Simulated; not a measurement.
# Ag2Se2K2, a composed functional: a self-consistent calculation at fixed positions

Program: an electronic-structure code (development build), plane waves with its own PAW datasets. The cell is strained, with displaced atoms. It was generated, and needn't be a real material.

## Input

Lengths are in Å, energies in eV and positions fractional. Keys for the starting density, mixing and convergence are left out.

```yaml
crystal:
  lattice:
    - [4.369594, 0.017102, 0.003769]
    - [0.017102, 4.380886, 0.008692]
    - [0.006329, 0.014595, 7.351756]
  atoms:
    - { symbol: Ag, position: [0.99381, 0.017981, 0.988586] }
    - { symbol: Ag, position: [0.499065, 0.462442, 0.970795] }
    - { symbol: Se, position: [0.997437, 0.503287, 0.222526] }
    - { symbol: Se, position: [0.485396, 0.005555, 0.783561] }
    - { symbol: K, position: [0.98483, 0.46374, 0.631639] }
    - { symbol: K, position: [0.476733, 0.977483, 0.329096] }
kpoints:
  mp_grid: { grid: [4, 4, 3], shift: [0.5, 0.5, 0.5] }
magnetization:
  spin_polarized: false
scf:
  occupations: { method: fermi_dirac }
  lower_state_search: "off"
hamiltonian:
  pseudopotentials: { kind: paw }
  xc: { exchange: { slater: 0.45, pbe: 0.55 }, correlation: pbe }
basis:
  ecutwfc: 420
```

## Result

- Free energy: -28863.9555 eV per cell, -4810.6593 eV per atom (its zero depends on the PAW datasets)
- Energy extrapolated to zero smearing: -28863.9555 eV per cell
- Valence electrons: 88
- k-points at the start of the run: 24
- Spin: not polarised

Electrons near each atom are the smooth valence density's integral over a sphere (radii in Å: Ag 1.40, Se 1.40, K 1.40). The spheres may overlap, only waves up to 11 Å⁻¹ are summed, and the values aren't ionic charges.

| Atom | Electrons |
|---|---|
| Ag 1 | 18.08 |
| Ag 2 | 18.11 |
| Se 3 | 15.01 |
| Se 4 | 15.13 |
| K 5 | 7.90 |
| K 6 | 7.91 |

Long-wave Fourier components of the smooth valence density, as the integral over the cell of the density times exp(-iG·r), in electrons:

| h k l | d, Å | Re | Im |
|---|---|---|---|
| 0 0 1 | 7.352 | 31.5 | 3.19 |
| 0 1 0 | 4.381 | 0.39 | -6.13 |
| 1 0 0 | 4.370 | 0.13 | -0.81 |
| 0 1 1 | 3.770 | 5.26 | 8.77 |
| 1 0 1 | 3.759 | -1.36 | -16.0 |
| 0 1 -1 | 3.757 | -1.07 | -17.7 |
| 1 0 -1 | 3.753 | -1.54 | 16.6 |
| 0 0 2 | 3.676 | 0.88 | 7.15 |
| 1 1 0 | 3.106 | -6.73 | -1.55 |
| 1 -1 0 | 3.082 | -7.12 | -2.15 |
| 1 1 1 | 2.865 | 25.2 | 7.38 |
| 1 1 -1 | 2.857 | 25.0 | -0.28 |
| 1 -1 -1 | 2.844 | 24.4 | -5.54 |
| 1 -1 1 | 2.841 | 25.9 | 2.24 |

This state isn't known to be the ground state.
